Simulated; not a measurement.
# H2Pd2Lu2Pt, r2SCAN: a self-consistent calculation at fixed positions

Program: an electronic-structure code (development build), plane waves with its own PAW datasets. The cell is a crystal's, with a point defect. It was generated, and needn't be a real material.

## Input

Lengths are in Å, energies in eV and positions fractional. Keys for the starting density, mixing and convergence are left out.

```yaml
crystal:
  lattice:
    - [3.777829, -0.05513, 0.028911]
    - [1.973344, -5.729676, 0.118722]
    - [-0.034887, 0.082155, -4.54044]
  atoms:
    - { symbol: H, position: [0.254857, 0.575505, 0.733032] }
    - { symbol: H, position: [0.767016, 0.410024, 0.225482] }
    - { symbol: Pd, position: [0.630843, 0.813896, 0.754012] }
    - { symbol: Pd, position: [0.468905, 0.138011, 0.250844] }
    - { symbol: Lu, position: [0.901805, 0.277086, 0.756683] }
    - { symbol: Lu, position: [0.191649, 0.711414, 0.27279] }
    - { symbol: Pt, position: [0.973936, 0.094297, 0.179808] }
kpoints:
  mp_grid: { grid: [5, 3, 4], shift: [0.5, 0.5, 0.0] }
magnetization:
  spin_polarized: false
scf:
  occupations: { method: fermi_dirac }
  lower_state_search: "off"
hamiltonian:
  pseudopotentials: { kind: paw }
  xc: r2scan
basis:
  ecutwfc: 500
```

## Result

- Free energy: -56017.3290 eV per cell, -8002.4756 eV per atom (its zero depends on the PAW datasets)
- Energy extrapolated to zero smearing: -56017.2892 eV per cell
- Valence electrons: 106
- k-points at the start of the run: 31
- Spin: not polarised

Electrons near each atom are the smooth valence density's integral over a sphere (radii in Å: H 0.66, Pd 1.40, Lu 1.40, Pt 1.40). The spheres may overlap, only waves up to 11 Å⁻¹ are summed, and the values aren't ionic charges.

| Atom | Electrons |
|---|---|
| H 1 | 0.61 |
| H 2 | 0.68 |
| Pd 3 | 17.34 |
| Pd 4 | 19.78 |
| Lu 5 | 23.33 |
| Lu 6 | 23.29 |
| Pt 7 | 19.86 |

Long-wave Fourier components of the smooth valence density, as its integral over the cell times exp(-iG·r), in electrons:

| h k l | d, Å | Re | Im |
|---|---|---|---|
| 0 1 0 | 5.697 | 18.7 | -6.44 |
| 0 0 1 | 4.538 | 4.34 | -12.6 |
| 1 1 0 | 3.616 | 13.1 | -7.84 |
| 0 1 -1 | 3.614 | -2.33 | 5.40 |
| 1 0 0 | 3.554 | 12.6 | 2.43 |
| 0 1 1 | 3.489 | 12.4 | -17.3 |
| 1 1 -1 | 2.864 | -28.0 | 12.5 |
| 0 2 0 | 2.849 | -35.4 | -14.7 |
| 1 0 -1 | 2.801 | 36.3 | 2.02 |
| 1 0 1 | 2.795 | -28.2 | 5.40 |
| 1 1 1 | 2.794 | 32.0 | -20.5 |
| 1 2 0 | 2.718 | -24.5 | -2.20 |
| 1 -1 0 | 2.640 | -21.3 | 16.2 |
| 0 2 -1 | 2.453 | 37.2 | 7.16 |

This state isn't known to be the ground state.
